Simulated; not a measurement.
# Rb2Cl5H, PBE: a self-consistent calculation at fixed positions

Program: an electronic-structure code (development build), plane waves with its own PAW datasets. The cell is a crystal's, with a point defect. It was generated, and needn't be a real material.

## Input

Lengths are in Å, energies in eV and positions fractional. Keys for the starting density, mixing and convergence are left out.

```yaml
crystal:
  lattice:
    - [-0.00071, 5.054088, 5.054652]
    - [5.058248, -0.004522, 5.058464]
    - [5.058027, 5.057679, -0.004301]
  atoms:
    - { symbol: Rb, position: [0.274123, 0.240831, 0.239009] }
    - { symbol: Rb, position: [0.762112, 0.758959, 0.732427] }
    - { symbol: Cl, position: [0.753782, 0.225957, 0.263302] }
    - { symbol: Cl, position: [0.269893, 0.753097, 0.229715] }
    - { symbol: Cl, position: [0.766209, 0.243912, 0.757317] }
    - { symbol: Cl, position: [0.239177, 0.257134, 0.76615] }
    - { symbol: Cl, position: [0.756676, 0.777079, 0.237179] }
    - { symbol: H, position: [0.976502, 0.993874, 0.012741] }
kpoints:
  mp_grid: { grid: [3, 3, 3], shift: [0.0, 0.0, 0.0] }
magnetization:
  spin_polarized: false
scf:
  occupations: { method: fermi_dirac }
  lower_state_search: "off"
hamiltonian:
  pseudopotentials: { kind: paw }
  xc: pbe
basis:
  ecutwfc: 420
```

## Result

- Free energy: -11952.8635 eV per cell, -1494.1079 eV per atom (its zero depends on the PAW datasets)
- Energy extrapolated to zero smearing: -11952.6844 eV per cell
- Valence electrons: 54
- k-points at the start of the run: 14
- Spin: not polarised

Electrons near each atom are the smooth valence density's integral over a sphere (radii in Å: Rb 1.40, Cl 1.28, H 0.66). The spheres may overlap, only waves up to 11 Å⁻¹ are summed, and the values aren't ionic charges.

| Atom | Electrons |
|---|---|
| Rb 1 | 7.43 |
| Rb 2 | 7.43 |
| Cl 3 | 6.00 |
| Cl 4 | 6.01 |
| Cl 5 | 6.02 |
| Cl 6 | 6.01 |
| Cl 7 | 6.02 |
| H 8 | 0.33 |

Long-wave Fourier components of the smooth valence density, as its integral over the cell times exp(-iG·r), in electrons:

| h k l | d, Å | Re | Im |
|---|---|---|---|
| 0 1 0 | 5.844 | 3.51 | -5.93 |
| 0 0 1 | 5.844 | 2.07 | -5.97 |
| 1 0 0 | 5.838 | 0.88 | 6.12 |
| 1 1 1 | 5.837 | 1.88 | -5.93 |
| 1 1 0 | 5.059 | -6.68 | 2.21 |
| 0 1 1 | 5.059 | 4.41 | -2.33 |
| 1 0 1 | 5.058 | -6.76 | 0.60 |
| 0 1 -1 | 3.580 | -2.31 | 1.28 |
| 1 0 -1 | 3.577 | 6.08 | -3.68 |
| 1 -1 0 | 3.577 | 6.29 | 1.77 |
| 1 2 1 | 3.577 | 6.64 | 0.37 |
| 1 1 2 | 3.576 | 6.33 | 0.06 |
| 2 1 1 | 3.574 | -2.23 | 1.18 |
| 1 1 -1 | 3.052 | -0.58 | 3.50 |

This state isn't known to be the ground state.
